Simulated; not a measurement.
# O8W2Co2, PBE: a self-consistent calculation at fixed positions

Program: an electronic-structure code (development build), plane waves with its own PAW datasets. The cell is strained, with displaced atoms. It was generated, and needn't be a real material.

## Input

Lengths are in Å, energies in eV and positions fractional. Keys for the starting density, mixing and convergence are left out.

```yaml
crystal:
  lattice:
    - [4.849046, 0.027324, 0.017428]
    - [0.033278, 5.881356, 0.008846]
    - [0.018479, 0.007702, 5.023698]
  atoms:
    - { symbol: O, position: [0.225662, 0.385962, 0.3888] }
    - { symbol: O, position: [0.729554, 0.416753, 0.153703] }
    - { symbol: O, position: [0.76109, 0.637924, 0.612255] }
    - { symbol: O, position: [0.268928, 0.612389, 0.920167] }
    - { symbol: W, position: [0.045674, 0.18227, 0.207055] }
    - { symbol: W, position: [0.041117, 0.852532, 0.771101] }
    - { symbol: O, position: [0.283872, 0.090782, 0.915391] }
    - { symbol: O, position: [0.768167, 0.126682, 0.598037] }
    - { symbol: O, position: [0.780882, 0.936245, 0.072577] }
    - { symbol: O, position: [0.254455, 0.902231, 0.420485] }
    - { symbol: Co, position: [0.480393, 0.674677, 0.231285] }
    - { symbol: Co, position: [0.475804, 0.286837, 0.72772] }
kpoints:
  mp_grid: { grid: [4, 3, 4], shift: [0.0, 0.5, 0.0] }
magnetization:
  spin_polarized: false
scf:
  occupations: { method: fermi_dirac }
  lower_state_search: "off"
hamiltonian:
  pseudopotentials: { kind: paw }
  xc: pbe
basis:
  ecutwfc: 420
```

## Result

- Free energy: -35555.0471 eV per cell, -2962.9206 eV per atom (its zero depends on the PAW datasets)
- Energy extrapolated to zero smearing: -35554.8522 eV per cell
- Valence electrons: 110
- k-points at the start of the run: 26
- Spin: not polarised

Electrons near each atom are the smooth valence density's integral over a sphere (radii in Å: O 0.95, W 1.40, Co 1.39). The spheres may overlap, only waves up to 11 Å⁻¹ are summed, and the values aren't ionic charges.

| Atom | Electrons |
|---|---|
| O 1 | 5.75 |
| O 2 | 5.54 |
| O 3 | 5.48 |
| O 4 | 5.64 |
| W 5 | 12.99 |
| W 6 | 12.70 |
| O 7 | 5.87 |
| O 8 | 5.60 |
| O 9 | 5.65 |
| O 10 | 5.66 |
| Co 11 | 16.65 |
| Co 12 | 17.00 |

Long-wave Fourier components of the smooth valence density, as its integral over the cell times exp(-iG·r), in electrons:

| h k l | d, Å | Re | Im |
|---|---|---|---|
| 0 1 0 | 5.881 | 2.27 | -2.67 |
| 0 0 1 | 5.024 | 3.71 | -0.69 |
| 1 0 0 | 4.849 | -9.07 | -9.35 |
| 0 1 1 | 3.825 | 10.2 | 10.0 |
| 0 1 -1 | 3.814 | -5.84 | -4.12 |
| 1 1 0 | 3.762 | 17.8 | -0.96 |
| 1 -1 0 | 3.721 | 18.6 | -1.73 |
| 1 0 1 | 3.501 | 0.99 | -2.01 |
| 1 0 -1 | 3.476 | 1.80 | -1.52 |
| 1 1 1 | 3.022 | -31.4 | -4.10 |
| 1 1 -1 | 3.000 | 37.2 | 0.92 |
| 1 -1 1 | 2.995 | 36.3 | 2.60 |
| 1 -1 -1 | 2.985 | -31.6 | 5.30 |
| 0 2 0 | 2.941 | -15.8 | -4.67 |

This state isn't known to be the ground state.
